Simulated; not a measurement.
# S4Sb4I4, PBE: a self-consistent calculation at fixed positions

Program: an electronic-structure code (development build), plane waves with its own PAW datasets. The cell is strained, with displaced atoms. It was generated, and needn't be a real material.

## Input

Lengths are in Å, energies in eV and positions fractional. Keys for the starting density, mixing and convergence are left out.

```yaml
crystal:
  lattice:
    - [8.697959, 0.371703, 0.064859]
    - [0.441943, 10.497897, 0.137217]
    - [0.031212, 0.055537, 4.228466]
  atoms:
    - { symbol: S, position: [0.834587, 0.063939, 0.220887] }
    - { symbol: S, position: [0.136933, 0.956816, 0.784881] }
    - { symbol: S, position: [0.34491, 0.474303, 0.257347] }
    - { symbol: S, position: [0.659811, 0.564233, 0.784192] }
    - { symbol: Sb, position: [0.15712, 0.132057, 0.300543] }
    - { symbol: Sb, position: [0.857167, 0.845416, 0.738232] }
    - { symbol: Sb, position: [0.61484, 0.380715, 0.28177] }
    - { symbol: Sb, position: [0.377202, 0.615036, 0.786472] }
    - { symbol: I, position: [0.528929, 0.804123, 0.252747] }
    - { symbol: I, position: [0.527771, 0.155123, 0.771883] }
    - { symbol: I, position: [0.020788, 0.659264, 0.281194] }
    - { symbol: I, position: [0.991922, 0.336981, 0.681582] }
kpoints:
  mp_grid: { grid: [2, 2, 4], shift: [0.5, 0.5, 0.5] }
magnetization:
  spin_polarized: false
scf:
  occupations: { method: fermi_dirac }
  lower_state_search: "off"
hamiltonian:
  pseudopotentials: { kind: paw }
  xc: pbe
basis:
  ecutwfc: 420
```

## Result

- Free energy: -59598.8412 eV per cell, -4966.5701 eV per atom (its zero depends on the PAW datasets)
- Energy extrapolated to zero smearing: -59598.8327 eV per cell
- Valence electrons: 152
- k-points at the start of the run: 8
- Spin: not polarised

Electrons near each atom are the smooth valence density's integral over a sphere (radii in Å: S 1.32, Sb 1.40, I 1.40). The spheres may overlap, only waves up to 11 Å⁻¹ are summed, and the values aren't ionic charges.

| Atom | Electrons |
|---|---|
| S 1 | 4.99 |
| S 2 | 5.10 |
| S 3 | 5.35 |
| S 4 | 5.19 |
| Sb 5 | 12.72 |
| Sb 6 | 12.68 |
| Sb 7 | 12.81 |
| Sb 8 | 12.94 |
| I 9 | 15.03 |
| I 10 | 15.00 |
| I 11 | 15.05 |
| I 12 | 15.05 |

Long-wave Fourier components of the smooth valence density, as its integral over the cell times exp(-iG·r), in electrons:

| h k l | d, Å | Re | Im |
|---|---|---|---|
| 0 1 0 | 10.467 | -6.09 | 3.20 |
| 1 0 0 | 8.674 | -3.29 | 3.81 |
| 1 1 0 | 6.974 | 3.25 | 1.62 |
| 1 -1 0 | 6.418 | 7.40 | 3.30 |
| 0 2 0 | 5.234 | -16.9 | -8.00 |
| 1 2 0 | 4.658 | -28.1 | -1.65 |
| 2 0 0 | 4.337 | 38.8 | -10.7 |
| 1 -2 0 | 4.323 | 24.8 | -10.3 |
| 0 0 1 | 4.227 | -7.99 | -0.71 |
| 2 1 0 | 4.132 | -29.1 | -3.26 |
| 0 1 1 | 3.954 | 9.84 | 8.82 |
| 2 -1 0 | 3.892 | 13.9 | -5.78 |
| 0 1 -1 | 3.886 | -4.30 | 2.84 |
| 1 0 1 | 3.820 | -15.3 | 1.51 |

This state isn't known to be the ground state.
